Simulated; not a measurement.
# C2H4, PBE: a self-consistent calculation at fixed positions

Program: an electronic-structure code (development build), plane waves with its own PAW datasets. The system is an isolated atom, molecule or cluster in a periodic box.

## Input

Lengths are in Å, energies in eV and positions fractional. Keys for the starting density, mixing and convergence are left out.

```yaml
crystal:
  lattice:
    - [12.189097, 0.0, 0.0]
    - [0.0, 10.976156, 0.0]
    - [0.0, 0.0, 12.255928]
  atoms:
    - { symbol: C, position: [0.489063988, 0.478033195, 0.54821044], spin: 0.5 }
    - { symbol: C, position: [0.506632067, 0.521294196, 0.451857333], spin: 0.5 }
    - { symbol: H, position: [0.402494904, 0.459559976, 0.570283751] }
    - { symbol: H, position: [0.550345003, 0.459387166, 0.609101297] }
    - { symbol: H, position: [0.446191187, 0.540612834, 0.390898703] }
    - { symbol: H, position: [0.597505096, 0.538934918, 0.430095289] }
kpoints:
  mp_grid: { grid: [1, 1, 1], shift: [0.0, 0.0, 0.0] }
magnetization:
  spin_polarized: true
scf:
  occupations: { method: gaussian, width: 0.0101 }
hamiltonian:
  pseudopotentials: { kind: paw }
  xc: pbe
basis:
  ecutwfc: 420
total_charge: -1
```

## Result

- Free energy: -566.4140 eV per cell, -94.4023 eV per atom (its zero depends on the PAW datasets)
- Energy extrapolated to zero smearing: -566.4140 eV per cell
- Valence electrons: 13
- k-points at the start of the run: 1
- Spin: collinear, with every site's spin moment under 0.01 μB

Electrons near each atom are the smooth valence density's integral over a sphere (radii in Å: C 1.06, H 0.66). The spheres may overlap, only waves up to 11 Å⁻¹ are summed, and the values aren't ionic charges.

| Atom | Electrons |
|---|---|
| C 1 | 4.66 |
| C 2 | 4.61 |
| H 3 | 0.85 |
| H 4 | 0.89 |
| H 5 | 0.89 |
| H 6 | 0.80 |

Long-wave Fourier components of the smooth valence density, as its integral over the cell times exp(-iG·r), in electrons:

| h k l | d, Å | Re | Im |
|---|---|---|---|
| 0 0 1 | 12.256 | -10.6 | 0.00 |
| 1 0 0 | 12.189 | -11.1 | -0.12 |
| 0 1 0 | 10.976 | -11.3 | -0.02 |
| 1 0 1 | 8.643 | 10.2 | 0.10 |
| 1 0 -1 | 8.643 | 9.74 | 0.11 |
| 0 1 1 | 8.177 | 10.8 | 0.02 |
| 0 1 -1 | 8.177 | 9.32 | 0.02 |
| 1 1 0 | 8.156 | 10.4 | 0.14 |
| 1 -1 0 | 8.156 | 10.7 | 0.09 |
| 1 1 1 | 6.790 | -10.1 | -0.13 |
| 1 1 -1 | 6.790 | -8.35 | -0.12 |
| 1 -1 1 | 6.790 | -9.10 | -0.07 |
| 1 -1 -1 | 6.790 | -10.1 | -0.09 |
| 0 0 2 | 6.128 | 7.35 | -0.01 |

This state isn't known to be the ground state.
